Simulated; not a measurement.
# C2HgN2Se2, ωPBEh: a self-consistent calculation at fixed positions

Program: an electronic-structure code (development build), plane waves with its own PAW datasets. The cell is a known structure type with other elements put in, then strained and with its atoms displaced. It was generated, and needn't be a real material.

## Input

Lengths are in Å, energies in eV and positions fractional. Keys for the starting density, mixing and convergence are left out.

```yaml
crystal:
  lattice:
    - [-0.010112, 4.129717, -0.012448]
    - [5.604028, -2.078466, 0.011991]
    - [0.602793, 0.018252, -6.403774]
  atoms:
    - { symbol: C, position: [0.261155, 0.507046, 0.766935] }
    - { symbol: C, position: [0.739488, 0.480875, 0.220473] }
    - { symbol: Hg, position: [0.998774, 0.997685, 0.001753] }
    - { symbol: "N", position: [0.347515, 0.692592, 0.846655] }
    - { symbol: "N", position: [0.65427, 0.279056, 0.153889] }
    - { symbol: Se, position: [0.094352, 0.254167, 0.68493] }
    - { symbol: Se, position: [0.894418, 0.756117, 0.334478] }
kpoints:
  mp_grid: { grid: [3, 2, 2], shift: [0, 0, 0] }
magnetization:
  spin_polarized: false
scf:
  occupations: { method: fermi_dirac, width: 0.0376 }
hamiltonian:
  pseudopotentials: { kind: paw }
  xc: wpbeh
basis:
  ecutwfc: 420
```

## Result

The hybrid ran on the mesh above. Its free energy and density were then corrected to a 5×3×3 mesh, by adding the change that a PBE run showed between the two meshes.

- Free energy: -26010.9645 eV per cell, -3715.8521 eV per atom (its zero depends on the PAW datasets)
- Valence electrons: 70
- k-points at the start of the run: 8
- Spin: not polarised

Electrons near each atom are the smooth valence density's integral over a sphere (radii in Å: C 1.06, Hg 1.40, N 1.02, Se 1.40). The spheres may overlap, only waves up to 11 Å⁻¹ are summed, and the values aren't ionic charges.

| Atom | Electrons |
|---|---|
| C 1 | 5.07 |
| C 2 | 4.48 |
| Hg 3 | 18.62 |
| N 4 | 5.20 |
| N 5 | 5.09 |
| Se 6 | 15.86 |
| Se 7 | 15.38 |

Long-wave Fourier components of the smooth valence density, as its integral over the cell times exp(-iG·r), in electrons:

| h k l | d, Å | Re | Im |
|---|---|---|---|
| 0 0 1 | 6.404 | 11.0 | 0.65 |
| 0 1 0 | 5.575 | 8.28 | -0.21 |
| 0 1 1 | 4.412 | 29.7 | -2.92 |
| 0 1 -1 | 4.024 | -2.78 | 0.27 |
| 1 -1 0 | 3.879 | 24.2 | 1.46 |
| 1 0 0 | 3.866 | 29.8 | 0.76 |
| 1 0 1 | 3.366 | 24.7 | 0.04 |
| 1 -1 -1 | 3.358 | 30.7 | 0.81 |
| 1 -1 1 | 3.280 | -21.1 | 0.32 |
| 1 0 -1 | 3.256 | -18.8 | -1.49 |
| 0 0 2 | 3.202 | -7.18 | 1.02 |
| 0 1 2 | 2.895 | -6.28 | 2.50 |
| 0 2 0 | 2.787 | -10.6 | 1.03 |
| 1 -2 0 | 2.770 | 1.24 | -2.98 |

This state isn't known to be the ground state.
